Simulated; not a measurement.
# Fe, r2SCAN +U: a self-consistent calculation at fixed positions

Program: an electronic-structure code (development build), plane waves with its own PAW datasets. The system is an isolated atom, molecule or cluster in a periodic box.

## Input

Lengths are in Å, energies in eV and positions fractional. Keys for the starting density, mixing and convergence are left out.

```yaml
crystal:
  lattice:
    - [10.026657, 0.0, 0.0]
    - [0.0, 8.694473, 0.0]
    - [0.0, 0.0, 11.088844]
  atoms:
    - { symbol: Fe, position: [0.988325, 0.796917, 0.989838] }
kpoints:
  mp_grid: { grid: [1, 1, 1], shift: [0.0, 0.0, 0.0] }
magnetization:
  spin_polarized: false
scf:
  occupations: { method: fermi_dirac, width: 0.0584 }
  lower_state_search: "off"
hamiltonian:
  pseudopotentials: { kind: paw }
  xc: r2scan
  hubbard:
    projectors: all-electron-ortho-atomic
    sites: [{ species: Fe, l: d, u: 4.45, j: 0.75 }]
basis:
  ecutwfc: 500
```

## Result

- Free energy: -4477.0717 eV per cell, -4477.0717 eV per atom (its zero depends on the PAW datasets)
- Energy extrapolated to zero smearing: -4477.0709 eV per cell
- Valence electrons: 16
- k-points at the start of the run: 1
- Spin: not polarised

Electrons near each atom are the smooth valence density's integral over a sphere (radii in Å: Fe 1.40). The spheres may overlap, only waves up to 11 Å⁻¹ are summed, and the values aren't ionic charges.

| Atom | Electrons |
|---|---|
| Fe 1 | 14.59 |

Eigenvalues of the Hubbard occupation matrices (for one spin):

- Fe 1 3d: 0.00 0.00 1.00 1.00 1.00

Long-wave Fourier components of the smooth valence density, as its integral over the cell times exp(-iG·r), in electrons:

| h k l | d, Å | Re | Im |
|---|---|---|---|
| 0 0 1 | 11.089 | 15.4 | 0.99 |
| 1 0 0 | 10.027 | 15.3 | 1.12 |
| 0 1 0 | 8.694 | 4.40 | 14.5 |
| 1 0 1 | 7.437 | 14.7 | 2.03 |
| 1 0 -1 | 7.437 | 14.8 | 0.14 |
| 0 1 1 | 6.842 | 3.36 | 14.3 |
| 0 1 -1 | 6.842 | 5.14 | 13.7 |
| 1 1 0 | 6.569 | 3.20 | 14.2 |
| 1 -1 0 | 6.569 | 5.24 | -13.6 |
| 1 1 1 | 5.652 | 2.22 | 14.0 |
| 1 1 -1 | 5.652 | 3.98 | 13.6 |
| 1 -1 1 | 5.652 | 5.92 | -12.8 |
| 1 -1 -1 | 5.652 | 4.24 | -13.5 |
| 0 0 2 | 5.544 | 14.0 | 1.79 |

This state isn't known to be the ground state.
